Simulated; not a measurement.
# I6Cs2Te, a composed functional: a self-consistent calculation at fixed positions

Program: an electronic-structure code (development build), plane waves with its own PAW datasets. The cell is a known structure type with other elements put in, at an estimated volume, with no exact symmetry. It was generated, and needn't be a real material.

## Input

Lengths are in Å, energies in eV and positions fractional. Keys for the starting density, mixing and convergence are left out.

```yaml
crystal:
  lattice:
    - [-0.03509971, 5.77249505, 5.98311647]
    - [5.51051694, 0.1877904, 5.76022635]
    - [5.7426614, 5.7817494, -0.04435406]
  atoms:
    - { symbol: I, position: [0.76475, 0.211542, 0.275796] }
    - { symbol: I, position: [0.242226, 0.731292, 0.263689] }
    - { symbol: I, position: [0.261153, 0.751823, 0.709598] }
    - { symbol: I, position: [0.761253, 0.244884, 0.723862] }
    - { symbol: I, position: [0.233811, 0.249672, 0.744229] }
    - { symbol: I, position: [0.726632, 0.758578, 0.267157] }
    - { symbol: Cs, position: [0.216898, 0.24342, 0.253334] }
    - { symbol: Cs, position: [0.723852, 0.779455, 0.752285] }
    - { symbol: Te, position: [0.99031, 0.009421, 0.005838] }
kpoints:
  mp_grid: { grid: [3, 3, 3], shift: [0.5, 0.5, 0.0] }
magnetization:
  spin_polarized: false
scf:
  occupations: { method: fermi_dirac }
  lower_state_search: "off"
hamiltonian:
  pseudopotentials: { kind: paw }
  xc: { exchange: { b88: 0.65, rpbe: 0.35 }, correlation: lda }
basis:
  ecutwfc: 420
```

## Result

- Free energy: -64114.6196 eV per cell, -7123.8466 eV per atom (its zero depends on the PAW datasets)
- Energy extrapolated to zero smearing: -64114.6186 eV per cell
- Valence electrons: 136
- k-points at the start of the run: 14
- Spin: not polarised

Electrons near each atom are the smooth valence density's integral over a sphere (radii in Å: I 1.40, Cs 1.40, Te 1.40). The spheres may overlap, only waves up to 11 Å⁻¹ are summed, and the values aren't ionic charges.

| Atom | Electrons |
|---|---|
| I 1 | 15.19 |
| I 2 | 15.15 |
| I 3 | 15.14 |
| I 4 | 15.15 |
| I 5 | 15.15 |
| I 6 | 15.14 |
| Cs 7 | 6.71 |
| Cs 8 | 6.70 |
| Te 9 | 13.94 |

Long-wave Fourier components of the smooth valence density, as the integral over the cell of the density times exp(-iG·r), in electrons:

| h k l | d, Å | Re | Im |
|---|---|---|---|
| 0 0 1 | 6.735 | 1.69 | -0.79 |
| 1 0 0 | 6.711 | 15.7 | 0.70 |
| 1 1 1 | 6.666 | 11.0 | -0.62 |
| 0 1 0 | 6.378 | 18.6 | -0.44 |
| 1 1 0 | 5.887 | 29.6 | -1.49 |
| 1 0 1 | 5.678 | 28.9 | -1.06 |
| 0 1 1 | 5.637 | 29.5 | -3.27 |
| 1 0 -1 | 4.171 | -3.94 | 1.00 |
| 2 1 1 | 4.154 | -4.31 | -4.12 |
| 1 1 2 | 4.074 | -3.01 | -5.99 |
| 0 1 -1 | 4.023 | -5.54 | -0.28 |
| 1 2 1 | 3.979 | -4.46 | -2.15 |
| 1 -1 0 | 3.931 | -4.33 | 14.2 |
| 2 1 0 | 3.591 | 11.1 | 0.63 |

This state isn't known to be the ground state.
